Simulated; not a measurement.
# B6V4, PBE: a self-consistent calculation at fixed positions

Program: an electronic-structure code (development build), plane waves with its own PAW datasets. The cell is strained, with displaced atoms. It was generated, and needn't be a real material.

## Input

Lengths are in Å, energies in eV and positions fractional. Keys for the starting density, mixing and convergence are left out.

```yaml
crystal:
  lattice:
    - [2.933506, 0.017199, 0.012246]
    - [1.41496, -9.086454, 0.053899]
    - [-0.011942, 0.015471, -2.858534]
  atoms:
    - { symbol: B, position: [0.03139, 0.948043, 0.741952] }
    - { symbol: B, position: [0.967582, 0.047649, 0.244579] }
    - { symbol: V, position: [0.428176, 0.143292, 0.740945] }
    - { symbol: V, position: [0.563879, 0.861194, 0.268677] }
    - { symbol: B, position: [0.116638, 0.76817, 0.75626] }
    - { symbol: B, position: [0.876337, 0.243335, 0.248396] }
    - { symbol: V, position: [0.677976, 0.595172, 0.740801] }
    - { symbol: V, position: [0.308381, 0.411597, 0.254255] }
    - { symbol: B, position: [0.834886, 0.33667, 0.756147] }
    - { symbol: B, position: [0.171586, 0.664151, 0.245897] }
kpoints:
  mp_grid: { grid: [6, 2, 6], shift: [0.5, 0.0, 0.0] }
magnetization:
  spin_polarized: false
scf:
  occupations: { method: fermi_dirac }
  lower_state_search: "off"
hamiltonian:
  pseudopotentials: { kind: paw }
  xc: pbe
basis:
  ecutwfc: 420
```

## Result

- Free energy: -12592.2917 eV per cell, -1259.2292 eV per atom (its zero depends on the PAW datasets)
- Energy extrapolated to zero smearing: -12592.2351 eV per cell
- Valence electrons: 70
- k-points at the start of the run: 36
- Spin: not polarised

Electrons near each atom are the smooth valence density's integral over a sphere (radii in Å: B 1.15, V 1.40). The spheres may overlap, only waves up to 11 Å⁻¹ are summed, and the values aren't ionic charges.

| Atom | Electrons |
|---|---|
| B 1 | 3.85 |
| B 2 | 3.71 |
| V 3 | 13.19 |
| V 4 | 13.33 |
| B 5 | 3.88 |
| B 6 | 3.84 |
| V 7 | 13.24 |
| V 8 | 13.23 |
| B 9 | 3.71 |
| B 10 | 3.65 |

Long-wave Fourier components of the smooth valence density, as the integral over the cell of the density times exp(-iG·r), in electrons:

| h k l | d, Å | Re | Im |
|---|---|---|---|
| 0 1 0 | 9.094 | -2.27 | 0.28 |
| 0 2 0 | 4.547 | 1.55 | 0.18 |
| 0 3 0 | 3.031 | -8.25 | 0.61 |
| 1 0 0 | 2.901 | -15.5 | -0.64 |
| 1 1 0 | 2.891 | -11.3 | -0.24 |
| 0 0 1 | 2.858 | -1.98 | 0.04 |
| 0 1 -1 | 2.735 | -2.77 | -0.64 |
| 0 1 1 | 2.719 | 2.00 | -0.39 |
| 1 -1 0 | 2.653 | 6.99 | 0.60 |
| 1 2 0 | 2.628 | 5.23 | 0.23 |
| 0 2 -1 | 2.432 | -23.3 | 0.70 |
| 0 2 1 | 2.408 | 22.9 | -1.19 |
| 1 -2 0 | 2.296 | -4.70 | -0.93 |
| 0 4 0 | 2.273 | -19.6 | 1.22 |

This state isn't known to be the ground state.
